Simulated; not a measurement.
# Ag2P2Eu2, a composed functional: a self-consistent calculation at fixed positions

Program: an electronic-structure code (development build), plane waves with its own PAW datasets. The cell is strained, with displaced atoms. It was generated, and needn't be a real material.

## Input

Lengths are in Å, energies in eV and positions fractional. Keys for the starting density, mixing and convergence are left out.

```yaml
crystal:
  lattice:
    - [2.258984, 3.668342, 0.021952]
    - [-2.001005, 3.519397, 0.136966]
    - [-0.210845, 0.168201, 7.93307]
  atoms:
    - { symbol: Ag, position: [0.316676, 0.343353, 0.747952] }
    - { symbol: Ag, position: [0.646803, 0.672216, 0.26128] }
    - { symbol: P, position: [0.331692, 0.365234, 0.258015] }
    - { symbol: P, position: [0.679384, 0.651633, 0.747763] }
    - { symbol: Eu, position: [0.000477, 0.01373, 0.991009] }
    - { symbol: Eu, position: [0.996764, 0.001219, 0.489775] }
kpoints:
  mp_grid: { grid: [5, 5, 3], shift: [0.5, 0.0, 0.5] }
magnetization:
  spin_polarized: false
scf:
  occupations: { method: fermi_dirac }
  lower_state_search: "off"
hamiltonian:
  pseudopotentials: { kind: paw }
  xc: { exchange: rpw86, correlation: lyp }
basis:
  ecutwfc: 420
```

## Result

- Free energy: -34439.8586 eV per cell, -5739.9764 eV per atom (its zero depends on the PAW datasets)
- Energy extrapolated to zero smearing: -34439.5152 eV per cell
- Valence electrons: 82
- k-points at the start of the run: 38
- Spin: not polarised

Electrons near each atom are the smooth valence density's integral over a sphere (radii in Å: Ag 1.40, P 1.39, Eu 1.40). The spheres may overlap, only waves up to 11 Å⁻¹ are summed, and the values aren't ionic charges.

| Atom | Electrons |
|---|---|
| Ag 1 | 18.43 |
| Ag 2 | 18.49 |
| P 3 | 4.90 |
| P 4 | 4.83 |
| Eu 5 | 14.82 |
| Eu 6 | 14.85 |

Long-wave Fourier components of the smooth valence density, as its integral over the cell times exp(-iG·r), in electrons:

| h k l | d, Å | Re | Im |
|---|---|---|---|
| 0 0 1 | 7.918 | -1.77 | -0.07 |
| 0 0 2 | 3.959 | -11.7 | 4.83 |
| 1 0 0 | 3.776 | 5.80 | -1.41 |
| 1 1 0 | 3.584 | 6.55 | -1.56 |
| 0 1 0 | 3.543 | 4.45 | -0.17 |
| 1 0 -1 | 3.442 | -18.5 | -3.56 |
| 1 0 1 | 3.375 | 19.9 | 1.95 |
| 1 1 1 | 3.324 | -18.9 | -2.47 |
| 0 1 1 | 3.321 | 20.2 | -2.51 |
| 1 1 -1 | 3.210 | 19.7 | 1.57 |
| 0 1 -1 | 3.153 | -18.6 | -0.40 |
| 1 0 -2 | 2.768 | 32.5 | 0.36 |
| 0 1 2 | 2.736 | 29.9 | 0.03 |
| 1 1 2 | 2.720 | 31.4 | 1.43 |

This state isn't known to be the ground state.
